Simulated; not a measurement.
# Os4Te8, PBEsol: a self-consistent calculation at fixed positions

Program: an electronic-structure code (development build), plane waves with its own PAW datasets. The cell is a slab in vacuum. It was generated, and needn't be a real material.

## Input

Lengths are in Å, energies in eV and positions fractional. Keys for the starting density, mixing and convergence are left out.

```yaml
crystal:
  lattice:
    - [8.81391, 0.0, 0.0]
    - [-4.292814, -7.678853, 0.0]
    - [0.0, 0.0, 19.08313828]
  atoms:
    - { symbol: Os, position: [0.166723, 0.837103, 0.50253048] }
    - { symbol: Os, position: [0.672256, 0.335719, 0.50190415] }
    - { symbol: Os, position: [0.667081, 0.83067, 0.49974431] }
    - { symbol: Os, position: [0.169366, 0.334723, 0.50225541] }
    - { symbol: Te, position: [0.686637, 0.08647, 0.57504262] }
    - { symbol: Te, position: [0.411642, 0.590014, 0.57141511] }
    - { symbol: Te, position: [0.998485, 0.495885, 0.47336574] }
    - { symbol: Te, position: [0.912989, 0.81738, 0.57401468] }
    - { symbol: Te, position: [0.65133, 0.575284, 0.42495738] }
    - { symbol: Te, position: [0.926521, 0.087022, 0.43129551] }
    - { symbol: Te, position: [0.335344, 0.171905, 0.53462344] }
    - { symbol: Te, position: [0.423933, 0.845728, 0.42668009] }
kpoints:
  mp_grid: { grid: [3, 3, 1], shift: [0.5, 0.5, 0.0] }
magnetization:
  spin_polarized: false
scf:
  occupations: { method: fermi_dirac }
hamiltonian:
  pseudopotentials: { kind: paw }
  xc: pbesol
basis:
  ecutwfc: 420
efield:
  axis: 3
  dipole_correction: true
```

## Result

- Free energy: -100204.4740 eV per cell, -8350.3728 eV per atom (its zero depends on the PAW datasets)
- Energy extrapolated to zero smearing: -100204.1903 eV per cell
- Valence electrons: 192
- k-points at the start of the run: 5
- Spin: not polarised

Electrons near each atom are the smooth valence density's integral over a sphere (radii in Å: Os 1.40, Te 1.40). The spheres may overlap, only waves up to 11 Å⁻¹ are summed, and the values aren't ionic charges.

| Atom | Electrons |
|---|---|
| Os 1 | 14.70 |
| Os 2 | 14.70 |
| Os 3 | 15.04 |
| Os 4 | 14.82 |
| Te 5 | 14.08 |
| Te 6 | 14.11 |
| Te 7 | 14.20 |
| Te 8 | 14.11 |
| Te 9 | 14.08 |
| Te 10 | 14.10 |
| Te 11 | 14.19 |
| Te 12 | 14.07 |

Long-wave Fourier components of the smooth valence density, as its integral over the cell times exp(-iG·r), in electrons:

| h k l | d, Å | Re | Im |
|---|---|---|---|
| 0 0 1 | 19.083 | -179 | 1.71 |
| 0 0 2 | 9.542 | 143 | -3.01 |
| 1 0 0 | 7.693 | -6.53 | 12.6 |
| 0 1 0 | 7.679 | 5.92 | 11.4 |
| 1 -1 0 | 7.595 | 7.73 | 13.4 |
| 1 0 1 | 7.135 | 6.76 | -12.1 |
| 1 0 -1 | 7.135 | 3.02 | -8.10 |
| 0 1 1 | 7.124 | -2.48 | -5.26 |
| 0 1 -1 | 7.124 | -6.60 | -12.7 |
| 1 -1 1 | 7.057 | -4.14 | -7.86 |
| 1 -1 -1 | 7.057 | -8.40 | -14.3 |
| 0 0 3 | 6.361 | -95.3 | 3.65 |
| 1 0 2 | 5.989 | -4.39 | 7.72 |
| 1 0 -2 | 5.989 | 3.17 | -0.82 |

This state isn't known to be the ground state.
